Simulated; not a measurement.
# SrCl2, a composed functional: a self-consistent calculation at fixed positions

Program: an electronic-structure code (development build), plane waves with its own PAW datasets. The cell is strained, with displaced atoms. It was generated, and needn't be a real material.

## Input

Lengths are in Å, energies in eV and positions fractional. Keys for the starting density, mixing and convergence are left out.

```yaml
crystal:
  lattice:
    - [-0.01216, 3.489238, 3.57197]
    - [3.395919, 0.03878, 3.52103]
    - [3.442528, 3.484907, -0.007828]
  atoms:
    - { symbol: Sr, position: [0.987058, 0.942778, 0.072996] }
    - { symbol: Cl, position: [0.279648, 0.231836, 0.202014] }
    - { symbol: Cl, position: [0.816079, 0.654852, 0.744603] }
kpoints:
  mp_grid: { grid: [5, 5, 5], shift: [0.0, 0.0, 0.0] }
magnetization:
  spin_polarized: false
scf:
  occupations: { method: fermi_dirac, width: 0.0297 }
  lower_state_search: "off"
hamiltonian:
  pseudopotentials: { kind: paw }
  xc: { exchange: r2scan, correlation: pbesol }
basis:
  ecutwfc: 500
```

## Result

- Free energy: -5743.3744 eV per cell, -1914.4581 eV per atom (its zero depends on the PAW datasets)
- Energy extrapolated to zero smearing: -5743.3744 eV per cell
- Valence electrons: 24
- k-points at the start of the run: 63
- Spin: not polarised

Electrons near each atom are the smooth valence density's integral over a sphere (radii in Å: Sr 1.40, Cl 1.28). The spheres may overlap, only waves up to 11 Å⁻¹ are summed, and the values aren't ionic charges.

| Atom | Electrons |
|---|---|
| Sr 1 | 8.00 |
| Cl 2 | 6.32 |
| Cl 3 | 6.32 |

Long-wave Fourier components of the smooth valence density, as its integral over the cell times exp(-iG·r), in electrons:

| h k l | d, Å | Re | Im |
|---|---|---|---|
| 1 0 0 | 4.043 | 7.18 | 0.16 |
| 0 0 1 | 4.038 | 6.77 | -2.48 |
| 1 1 1 | 4.025 | 6.05 | -0.12 |
| 0 1 0 | 3.966 | 3.47 | 1.31 |
| 1 1 0 | 3.550 | -3.76 | 1.90 |
| 1 0 1 | 3.467 | -3.25 | -0.90 |
| 0 1 1 | 3.425 | -1.96 | -4.79 |
| 2 1 1 | 2.496 | 8.74 | -0.17 |
| 1 0 -1 | 2.486 | 7.67 | -0.44 |
| 0 1 -1 | 2.465 | 7.01 | 3.45 |
| 1 1 2 | 2.449 | 7.68 | 0.25 |
| 1 2 1 | 2.444 | 7.29 | 3.78 |
| 1 -1 0 | 2.424 | 6.91 | -3.71 |
| 2 1 0 | 2.144 | 2.45 | 1.35 |

This state isn't known to be the ground state.
